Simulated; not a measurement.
# PdCl, a composed functional: a self-consistent calculation at fixed positions

Program: an electronic-structure code (development build), plane waves with its own PAW datasets. The cell is a known structure type with other elements put in, at an estimated volume. It was generated, and needn't be a real material.

## Input

Lengths are in Å, energies in eV and positions fractional. Keys for the starting density, mixing and convergence are left out.

```yaml
crystal:
  lattice:
    - [0.0, 2.648937, 2.648937]
    - [2.648937, 0.0, 2.648937]
    - [2.648937, 2.648937, 0.0]
  atoms:
    - { symbol: Pd, position: [0.5, 0.5, 0.5], spin: 1.0 }
    - { symbol: Cl, position: [0.0, 0.0, 0.0] }
kpoints:
  mp_grid: { grid: [6, 6, 6], shift: [0, 0, 0] }
magnetization:
  spin_polarized: true
scf:
  occupations: { method: fermi_dirac }
hamiltonian:
  pseudopotentials: { kind: paw }
  xc: { preset: r2scan0, exx: 0.248 }
basis:
  ecutwfc: 500
```

## Result

- Free energy: -8068.4713 eV per cell, -4034.2357 eV per atom (its zero depends on the PAW datasets)
- Energy extrapolated to zero smearing: -8068.4705 eV per cell
- Valence electrons: 25
- k-points at the start of the run: 16
- Spin: collinear
- Total spin moment of the cell: about 1.0 μB

Electrons near each atom are the smooth valence density's integral over a sphere (radii in Å: Pd 1.40, Cl 1.28). The spheres may overlap, only waves up to 11 Å⁻¹ are summed, and the values aren't ionic charges. The spin moments are the program's own, from other spheres that don't overlap.

| Atom | Electrons | Spin moment, μB |
|---|---|---|
| Pd 1 | 16.98 | 0.85 |
| Cl 2 | 6.31 | 0.11 |

Long-wave Fourier components of the smooth valence density, as its integral over the cell times exp(-iG·r), in electrons:

| h k l | d, Å | Re | Im |
|---|---|---|---|
| 0 0 1 | 3.059 | -8.26 | 0.00 |
| 0 1 0 | 3.059 | -8.26 | 0.00 |
| 1 0 0 | 3.059 | -8.26 | 0.00 |
| 1 1 1 | 3.059 | -8.26 | 0.00 |
| 0 1 1 | 2.649 | 13.3 | 0.00 |
| 1 0 1 | 2.649 | 13.5 | 0.00 |
| 1 1 0 | 2.649 | 13.3 | 0.00 |
| 0 1 -1 | 1.873 | 7.93 | 0.00 |
| 1 0 -1 | 1.873 | 7.71 | 0.00 |
| 1 1 2 | 1.873 | 7.93 | 0.00 |
| 1 2 1 | 1.873 | 7.71 | 0.00 |
| 1 -1 0 | 1.873 | 7.93 | 0.00 |
| 2 1 1 | 1.873 | 7.93 | 0.00 |
| 0 1 2 | 1.597 | -4.48 | 0.00 |

This state isn't known to be the ground state.
